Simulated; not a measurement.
# Si2Ni8Mg2Tl4, r2SCAN: a self-consistent calculation at fixed positions

Program: an electronic-structure code (development build), plane waves with its own PAW datasets. The cell is a stack of two films. It was generated, and needn't be a real material.

## Input

Lengths are in Å, energies in eV and positions fractional. Keys for the starting density, mixing and convergence are left out.

```yaml
crystal:
  lattice:
    - [4.417814, -0.00731, -0.004848]
    - [1.019031, 3.778923, 0.012911]
    - [-0.019345, 0.065086, 17.615558]
  atoms:
    - { symbol: Si, position: [0.040488, 0.337827, 0.105731] }
    - { symbol: Si, position: [0.461835, 0.63752, 0.263429] }
    - { symbol: Ni, position: [0.75026, 0.089737, 0.057161] }
    - { symbol: Ni, position: [0.060086, 0.291001, 0.223002] }
    - { symbol: Ni, position: [0.420232, 0.698916, 0.144926] }
    - { symbol: Ni, position: [0.742054, 0.997942, 0.309649] }
    - { symbol: Mg, position: [0.411862, 0.6684, 0.026514] }
    - { symbol: Mg, position: [0.726118, 0.024278, 0.189346] }
    - { symbol: Tl, position: [0.657058, 0.445306, 0.588613] }
    - { symbol: Tl, position: [0.753625, 0.416343, 0.885431] }
    - { symbol: Ni, position: [0.711953, 0.969027, 0.431082] }
    - { symbol: Ni, position: [0.710831, 0.943533, 0.735241] }
    - { symbol: Ni, position: [0.207893, 0.92027, 0.590367] }
    - { symbol: Ni, position: [0.176924, 0.976881, 0.892217] }
    - { symbol: Tl, position: [0.176777, 0.437577, 0.429023] }
    - { symbol: Tl, position: [0.191093, 0.484167, 0.736023] }
kpoints:
  mp_grid: { grid: [4, 5, 1], shift: [0.0, 0.5, 0.5] }
magnetization:
  spin_polarized: false
scf:
  occupations: { method: gaussian, width: 0.0173 }
  lower_state_search: "off"
hamiltonian:
  pseudopotentials: { kind: paw }
  xc: r2scan
basis:
  ecutwfc: 500
```

## Result

- Free energy: -97716.5412 eV per cell, -6107.2838 eV per atom (its zero depends on the PAW datasets)
- Energy extrapolated to zero smearing: -97716.5395 eV per cell
- Valence electrons: 224
- k-points at the start of the run: 11
- Spin: not polarised

Electrons near each atom are the smooth valence density's integral over a sphere (radii in Å: Si 1.40, Ni 1.38, Mg 1.40, Tl 1.40). The spheres may overlap, only waves up to 11 Å⁻¹ are summed, and the values aren't ionic charges.

| Atom | Electrons |
|---|---|
| Si 1 | 4.04 |
| Si 2 | 3.59 |
| Ni 3 | 17.85 |
| Ni 4 | 17.92 |
| Ni 5 | 18.05 |
| Ni 6 | 17.87 |
| Mg 7 | 9.40 |
| Mg 8 | 10.08 |
| Tl 9 | 11.33 |
| Tl 10 | 11.44 |
| Ni 11 | 17.53 |
| Ni 12 | 17.30 |
| Ni 13 | 17.34 |
| Ni 14 | 17.51 |
| Tl 15 | 11.30 |
| Tl 16 | 11.33 |

Long-wave Fourier components of the smooth valence density, as its integral over the cell times exp(-iG·r), in electrons:

| h k l | d, Å | Re | Im |
|---|---|---|---|
| 0 0 1 | 17.615 | 7.41 | -18.2 |
| 0 0 2 | 8.808 | -13.0 | -15.0 |
| 0 0 3 | 5.872 | -11.0 | -1.82 |
| 0 0 4 | 4.404 | -11.7 | 10.9 |
| 1 0 0 | 4.267 | -2.02 | 22.0 |
| 1 0 -1 | 4.151 | -22.2 | -6.58 |
| 1 0 1 | 4.144 | 12.4 | 0.66 |
| 1 0 -2 | 3.846 | 0.51 | -24.9 |
| 1 0 2 | 3.834 | -22.4 | 7.92 |
| 0 1 0 | 3.780 | 46.0 | 3.55 |
| 0 1 1 | 3.702 | -14.4 | -7.32 |
| 0 1 -1 | 3.691 | 6.91 | 3.91 |
| 0 0 5 | 3.523 | 4.84 | -7.34 |
| 0 1 2 | 3.483 | 8.49 | 17.4 |

This state isn't known to be the ground state.
